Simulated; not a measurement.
# O4Ti4H4Hg4, a composed functional: a self-consistent calculation at fixed positions

Program: an electronic-structure code (development build), plane waves with its own PAW datasets. The cell is a known structure type with other elements put in, at an estimated volume. It was generated, and needn't be a real material.

## Input

Lengths are in Å, energies in eV and positions fractional. Keys for the starting density, mixing and convergence are left out.

```yaml
crystal:
  lattice:
    - [5.154575, 0.0, 0.0]
    - [0.0, 6.148515, 0.0]
    - [0.0, 0.0, 7.121684]
  atoms:
    - { symbol: O, position: [0.5348, 0.0965, 0.1222] }
    - { symbol: O, position: [0.9652, 0.9035, 0.6222] }
    - { symbol: O, position: [0.0348, 0.4035, 0.8778] }
    - { symbol: O, position: [0.4652, 0.5965, 0.3778] }
    - { symbol: Ti, position: [0.4099, 0.1076, 0.6233] }
    - { symbol: Ti, position: [0.0901, 0.8924, 0.1233] }
    - { symbol: Ti, position: [0.9099, 0.3924, 0.3767] }
    - { symbol: Ti, position: [0.5901, 0.6076, 0.8767] }
    - { symbol: H, position: [0.3565, 0.0076, 0.1305] }
    - { symbol: H, position: [0.1435, 0.9924, 0.6305] }
    - { symbol: H, position: [0.8565, 0.4924, 0.8695] }
    - { symbol: H, position: [0.6435, 0.5076, 0.3695] }
    - { symbol: Hg, position: [0.2459, 0.5066, 0.6159] }
    - { symbol: Hg, position: [0.2541, 0.4934, 0.1159] }
    - { symbol: Hg, position: [0.7459, 0.9934, 0.3841] }
    - { symbol: Hg, position: [0.7541, 0.0066, 0.8841] }
kpoints:
  mp_grid: { grid: [4, 3, 3], shift: [0.0, 0.5, 0.0] }
magnetization:
  spin_polarized: false
scf:
  occupations: { method: fermi_dirac }
  lower_state_search: "off"
hamiltonian:
  pseudopotentials: { kind: paw }
  xc: { exchange: r2scan, correlation: pbesol }
basis:
  ecutwfc: 500
```

## Result

- Free energy: -67718.6449 eV per cell, -4232.4153 eV per atom (its zero depends on the PAW datasets)
- Energy extrapolated to zero smearing: -67718.3991 eV per cell
- Valence electrons: 156
- k-points at the start of the run: 12
- Spin: not polarised

Electrons near each atom are the smooth valence density's integral over a sphere (radii in Å: O 0.95, Ti 1.40, H 0.66, Hg 1.40). The spheres may overlap, only waves up to 11 Å⁻¹ are summed, and the values aren't ionic charges.

| Atom | Electrons |
|---|---|
| O 1 | 5.72 |
| O 2 | 5.72 |
| O 3 | 5.72 |
| O 4 | 5.72 |
| Ti 5 | 10.98 |
| Ti 6 | 10.98 |
| Ti 7 | 10.98 |
| Ti 8 | 10.98 |
| H 9 | 0.99 |
| H 10 | 0.99 |
| H 11 | 0.99 |
| H 12 | 0.99 |
| Hg 13 | 18.93 |
| Hg 14 | 18.93 |
| Hg 15 | 18.93 |
| Hg 16 | 18.93 |

Long-wave Fourier components of the smooth valence density, as its integral over the cell times exp(-iG·r), in electrons:

| h k l | d, Å | Re | Im |
|---|---|---|---|
| 0 1 1 | 4.654 | 0.00 | 6.24 |
| 0 1 -1 | 4.654 | 0.00 | 6.24 |
| 1 0 1 | 4.176 | 0.00 | -4.90 |
| 1 0 -1 | 4.176 | 0.00 | 4.90 |
| 1 1 0 | 3.950 | 0.00 | 47.0 |
| 1 -1 0 | 3.950 | 0.00 | 47.0 |
| 0 0 2 | 3.561 | 7.51 | 0.00 |
| 1 1 1 | 3.454 | 4.06 | -7.48 |
| 1 1 -1 | 3.454 | 4.06 | 7.48 |
| 1 -1 1 | 3.454 | 4.06 | 7.48 |
| 1 -1 -1 | 3.454 | 4.06 | -7.48 |
| 0 1 2 | 3.081 | 0.00 | 10.5 |
| 0 1 -2 | 3.081 | 0.00 | -10.5 |
| 0 2 0 | 3.074 | 65.8 | 0.00 |

This state isn't known to be the ground state.
